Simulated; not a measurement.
# P6K2Be2, r2SCAN: a self-consistent calculation at fixed positions

Program: an electronic-structure code (development build), plane waves with its own PAW datasets. The cell is a known structure type with other elements put in, at an estimated volume. It was generated, and needn't be a real material.

## Input

Lengths are in Å, energies in eV and positions fractional. Keys for the starting density, mixing and convergence are left out.

```yaml
crystal:
  lattice:
    - [5.798987, 0.0, 0.0]
    - [0.0, 6.753557, 0.0]
    - [-2.753759, 0.0, 8.490329]
  atoms:
    - { symbol: P, position: [0.907, 0.25, 0.6392] }
    - { symbol: P, position: [0.093, 0.75, 0.3608] }
    - { symbol: K, position: [0.1822, 0.75, 0.769] }
    - { symbol: K, position: [0.8178, 0.25, 0.231] }
    - { symbol: P, position: [0.6969, 0.4513, 0.8276] }
    - { symbol: P, position: [0.3031, 0.9513, 0.1724] }
    - { symbol: P, position: [0.3031, 0.5487, 0.1724] }
    - { symbol: P, position: [0.6969, 0.0487, 0.8276] }
    - { symbol: Be, position: [0.761, 0.25, 0.7614] }
    - { symbol: Be, position: [0.239, 0.75, 0.2386] }
kpoints:
  mp_grid: { grid: [3, 3, 2], shift: [0.5, 0.0, 0.5] }
magnetization:
  spin_polarized: false
scf:
  occupations: { method: fermi_dirac }
  lower_state_search: "off"
hamiltonian:
  pseudopotentials: { kind: paw }
  xc: r2scan
basis:
  ecutwfc: 500
```

## Result

- Free energy: -7805.2607 eV per cell, -780.5261 eV per atom (its zero depends on the PAW datasets)
- Energy extrapolated to zero smearing: -7805.0635 eV per cell
- Valence electrons: 52
- k-points at the start of the run: 6
- Spin: not polarised

Electrons near each atom are the smooth valence density's integral over a sphere (radii in Å: P 1.39, K 1.40, Be 1.31). The spheres may overlap, only waves up to 11 Å⁻¹ are summed, and the values aren't ionic charges.

| Atom | Electrons |
|---|---|
| P 1 | 4.45 |
| P 2 | 4.45 |
| K 3 | 7.79 |
| K 4 | 7.79 |
| P 5 | 4.44 |
| P 6 | 4.44 |
| P 7 | 4.44 |
| P 8 | 4.44 |
| Be 9 | 4.69 |
| Be 10 | 4.69 |

Long-wave Fourier components of the smooth valence density, as its integral over the cell times exp(-iG·r), in electrons:

| h k l | d, Å | Re | Im |
|---|---|---|---|
| 0 0 1 | 8.490 | 4.80 | 0.00 |
| 1 0 0 | 5.516 | 7.39 | 0.00 |
| 1 0 -1 | 5.458 | 0.04 | 0.00 |
| 0 1 1 | 5.285 | -1.63 | 0.00 |
| 0 1 -1 | 5.285 | 1.63 | 0.00 |
| 1 1 0 | 4.272 | 20.8 | 0.00 |
| 1 -1 0 | 4.272 | -20.8 | 0.00 |
| 1 1 -1 | 4.245 | 3.16 | 0.00 |
| 1 -1 -1 | 4.245 | -3.16 | 0.00 |
| 0 0 2 | 4.245 | -22.5 | 0.00 |
| 1 0 1 | 4.085 | -6.71 | 0.00 |
| 1 0 -2 | 4.016 | -0.29 | 0.00 |
| 0 1 2 | 3.594 | -4.85 | 0.00 |
| 0 1 -2 | 3.594 | 4.85 | 0.00 |

This state isn't known to be the ground state.
